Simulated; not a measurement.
# Cd2C2B6, PBE: a self-consistent calculation at fixed positions

Program: an electronic-structure code (development build), plane waves with its own PAW datasets. The cell is a known structure type with other elements put in, at an estimated volume. It was generated, and needn't be a real material.

## Input

Lengths are in Å, energies in eV and positions fractional. Keys for the starting density, mixing and convergence are left out.

```yaml
crystal:
  lattice:
    - [2.427421, 4.204416, 0.0]
    - [-2.427421, 4.204416, 0.0]
    - [-2.427421, 1.401469, 5.359566]
  atoms:
    - { symbol: Cd, position: [0.0, 0.0, 0.0] }
    - { symbol: Cd, position: [0.5, 0.0, 0.5] }
    - { symbol: C, position: [0.25, 0.5, 0.75] }
    - { symbol: C, position: [0.75, 0.5, 0.25] }
    - { symbol: B, position: [0.51, 0.24, 0.75] }
    - { symbol: B, position: [0.25, 0.76, 0.75] }
    - { symbol: B, position: [0.99, 0.5, 0.75] }
    - { symbol: B, position: [0.49, 0.76, 0.25] }
    - { symbol: B, position: [0.75, 0.24, 0.25] }
    - { symbol: B, position: [0.01, 0.5, 0.25] }
kpoints:
  mp_grid: { grid: [5, 5, 4], shift: [0.0, 0.0, 0.0] }
magnetization:
  spin_polarized: false
scf:
  occupations: { method: methfessel_paxton, width: 0.029 }
  lower_state_search: "off"
hamiltonian:
  pseudopotentials: { kind: paw }
  xc: pbe
basis:
  ecutwfc: 420
```

## Result

- Free energy: -17924.6920 eV per cell, -1792.4692 eV per atom (its zero depends on the PAW datasets)
- Energy extrapolated to zero smearing: -17924.6921 eV per cell
- Valence electrons: 66
- k-points at the start of the run: 33
- Spin: not polarised

Electrons near each atom are the smooth valence density's integral over a sphere (radii in Å: Cd 1.40, C 1.06, B 1.15). The spheres may overlap, only waves up to 11 Å⁻¹ are summed, and the values aren't ionic charges.

| Atom | Electrons |
|---|---|
| Cd 1 | 19.30 |
| Cd 2 | 19.30 |
| C 3 | 5.37 |
| C 4 | 5.37 |
| B 5 | 3.51 |
| B 6 | 3.51 |
| B 7 | 3.51 |
| B 8 | 3.51 |
| B 9 | 3.51 |
| B 10 | 3.51 |

Long-wave Fourier components of the smooth valence density, as its integral over the cell times exp(-iG·r), in electrons:

| h k l | d, Å | Re | Im |
|---|---|---|---|
| 0 1 0 | 3.726 | 21.6 | 0.00 |
| 1 0 -1 | 3.726 | 21.5 | 0.00 |
| 1 1 1 | 3.726 | 21.5 | 0.00 |
| 0 1 2 | 2.905 | 33.4 | 0.00 |
| 1 0 1 | 2.905 | 33.4 | 0.00 |
| 1 1 -1 | 2.905 | 33.4 | 0.00 |
| 0 0 2 | 2.680 | 13.4 | 0.00 |
| 1 -1 -1 | 2.427 | 24.9 | 0.00 |
| 1 2 1 | 2.427 | 24.9 | 0.00 |
| 2 1 0 | 2.427 | 24.9 | 0.00 |
| 1 -1 0 | 2.211 | -3.04 | 0.00 |
| 1 -1 -2 | 2.211 | 3.04 | 0.00 |
| 1 2 0 | 2.211 | 3.04 | 0.00 |
| 1 2 2 | 2.211 | -3.04 | 0.00 |

This state isn't known to be the ground state.
